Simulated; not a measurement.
# Ta2O5, r2SCAN: a self-consistent calculation at fixed positions

Program: an electronic-structure code (development build), plane waves with its own PAW datasets. The cell is strained, with displaced atoms. It was generated, and needn't be a real material.

## Input

Lengths are in Å, energies in eV and positions fractional. Keys for the starting density, mixing and convergence are left out.

```yaml
crystal:
  lattice:
    - [2.59607685, 2.31543993, 0.02266187]
    - [2.62650239, -2.34927184, 0.02156177]
    - [1.78024098, -0.01313906, -5.52759025]
  atoms:
    - { symbol: Ta, position: [0.21480645, 0.19706854, 0.73103613] }
    - { symbol: Ta, position: [0.77718572, 0.78083482, 0.29189933] }
    - { symbol: O, position: [0.3724594, 0.01428446, 0.05564409] }
    - { symbol: O, position: [0.95047346, 0.64584373, 0.94063608] }
    - { symbol: O, position: [0.78371637, 0.42734006, 0.68279182] }
    - { symbol: O, position: [0.59970845, 0.19445839, 0.31336177] }
    - { symbol: O, position: [0.22383348, 0.81343251, 0.49861558] }
kpoints:
  mp_grid: { grid: [5, 5, 3], shift: [0.5, 0.0, 0.5] }
magnetization:
  spin_polarized: false
scf:
  occupations: { method: gaussian, width: 0.0301 }
  lower_state_search: "off"
hamiltonian:
  pseudopotentials: { kind: paw }
  xc: r2scan
basis:
  ecutwfc: 500
```

## Result

- Free energy: -22729.8064 eV per cell, -3247.1152 eV per atom (its zero depends on the PAW datasets)
- Energy extrapolated to zero smearing: -22729.8064 eV per cell
- Valence electrons: 56
- k-points at the start of the run: 38
- Spin: not polarised

Electrons near each atom are the smooth valence density's integral over a sphere (radii in Å: Ta 1.40, O 0.95). The spheres may overlap, only waves up to 11 Å⁻¹ are summed, and the values aren't ionic charges.

| Atom | Electrons |
|---|---|
| Ta 1 | 12.08 |
| Ta 2 | 12.76 |
| O 3 | 5.79 |
| O 4 | 5.75 |
| O 5 | 6.06 |
| O 6 | 6.28 |
| O 7 | 5.93 |

Long-wave Fourier components of the smooth valence density, as its integral over the cell times exp(-iG·r), in electrons:

| h k l | d, Å | Re | Im |
|---|---|---|---|
| 0 0 1 | 5.543 | -3.21 | 0.29 |
| 0 1 0 | 3.427 | 4.90 | 1.55 |
| 1 0 0 | 3.385 | 2.00 | 0.84 |
| 0 1 1 | 3.227 | 9.79 | -6.76 |
| 1 0 1 | 3.190 | 10.7 | 6.31 |
| 0 0 2 | 2.771 | -5.80 | 1.65 |
| 0 1 -1 | 2.679 | -7.04 | 6.76 |
| 1 0 -1 | 2.660 | -7.03 | -7.64 |
| 1 1 1 | 2.579 | 1.07 | 0.58 |
| 1 1 0 | 2.492 | -9.38 | -2.15 |
| 0 1 2 | 2.411 | -3.01 | 9.26 |
| 1 0 2 | 2.395 | -3.84 | -7.28 |
| 1 -1 0 | 2.332 | -2.89 | -13.7 |
| 1 1 2 | 2.210 | -4.08 | -1.67 |

This state isn't known to be the ground state.
